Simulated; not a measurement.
# OC2H5I, PBE: a self-consistent calculation at fixed positions

Program: an electronic-structure code (development build), plane waves with its own PAW datasets. The system is an isolated atom, molecule or cluster in a periodic box.

## Input

Lengths are in Å, energies in eV and positions fractional. Keys for the starting density, mixing and convergence are left out.

```yaml
crystal:
  lattice:
    - [10.762977, 0.0, 0.0]
    - [0.0, 11.23981, 0.0]
    - [0.0, 0.0, 10.123939]
  atoms:
    - { symbol: O, position: [0.543504904, 0.624641122, 0.571799265] }
    - { symbol: C, position: [0.536044174, 0.541942356, 0.456177375] }
    - { symbol: C, position: [0.546874361, 0.415359072, 0.512014939] }
    - { symbol: H, position: [0.448974973, 0.639189666, 0.593120092] }
    - { symbol: H, position: [0.615136152, 0.561899351, 0.405305392] }
    - { symbol: H, position: [0.465109745, 0.546583531, 0.400579223] }
    - { symbol: H, position: [0.572123372, 0.360810334, 0.437109165] }
    - { symbol: H, position: [0.623204672, 0.420084157, 0.590259262] }
    - { symbol: I, position: [0.376795328, 0.365127986, 0.599420777] }
kpoints:
  mp_grid: { grid: [1, 1, 1], shift: [0.0, 0.0, 0.0] }
magnetization:
  spin_polarized: false
scf:
  occupations: { method: fixed }
  lower_state_search: "off"
hamiltonian:
  pseudopotentials: { kind: paw }
  xc: pbe
basis:
  ecutwfc: 420
```

## Result

- Free energy: -8660.3894 eV per cell, -962.2655 eV per atom (its zero depends on the PAW datasets)
- Valence electrons: 36
- k-points at the start of the run: 1
- Spin: not polarised

Electrons near each atom are the smooth valence density's integral over a sphere (radii in Å: O 0.95, C 1.06, H 0.66, I 1.40). The spheres may overlap, only waves up to 11 Å⁻¹ are summed, and the values aren't ionic charges.

| Atom | Electrons |
|---|---|
| O 1 | 5.80 |
| C 2 | 4.86 |
| C 3 | 4.46 |
| H 4 | 0.87 |
| H 5 | 0.98 |
| H 6 | 1.09 |
| H 7 | 0.98 |
| H 8 | 0.81 |
| I 9 | 15.16 |

Long-wave Fourier components of the smooth valence density, as its integral over the cell times exp(-iG·r), in electrons:

| h k l | d, Å | Re | Im |
|---|---|---|---|
| 0 1 0 | 11.240 | -25.8 | -8.80 |
| 1 0 0 | 10.763 | -28.8 | -6.55 |
| 0 0 1 | 10.124 | -29.8 | 10.9 |
| 1 1 0 | 7.774 | 12.5 | 8.41 |
| 1 -1 0 | 7.774 | 29.3 | -1.67 |
| 0 1 1 | 7.522 | 26.8 | -0.03 |
| 0 1 -1 | 7.522 | 16.2 | 13.2 |
| 1 0 1 | 7.374 | 29.9 | -3.39 |
| 1 0 -1 | 7.374 | 18.2 | 12.3 |
| 1 1 1 | 6.166 | -18.1 | -5.82 |
| 1 1 -1 | 6.166 | -4.20 | -5.86 |
| 1 -1 1 | 6.166 | -24.6 | 11.0 |
| 1 -1 -1 | 6.166 | -23.6 | -7.82 |
| 0 2 0 | 5.620 | 4.31 | 9.65 |

This state isn't known to be the ground state.
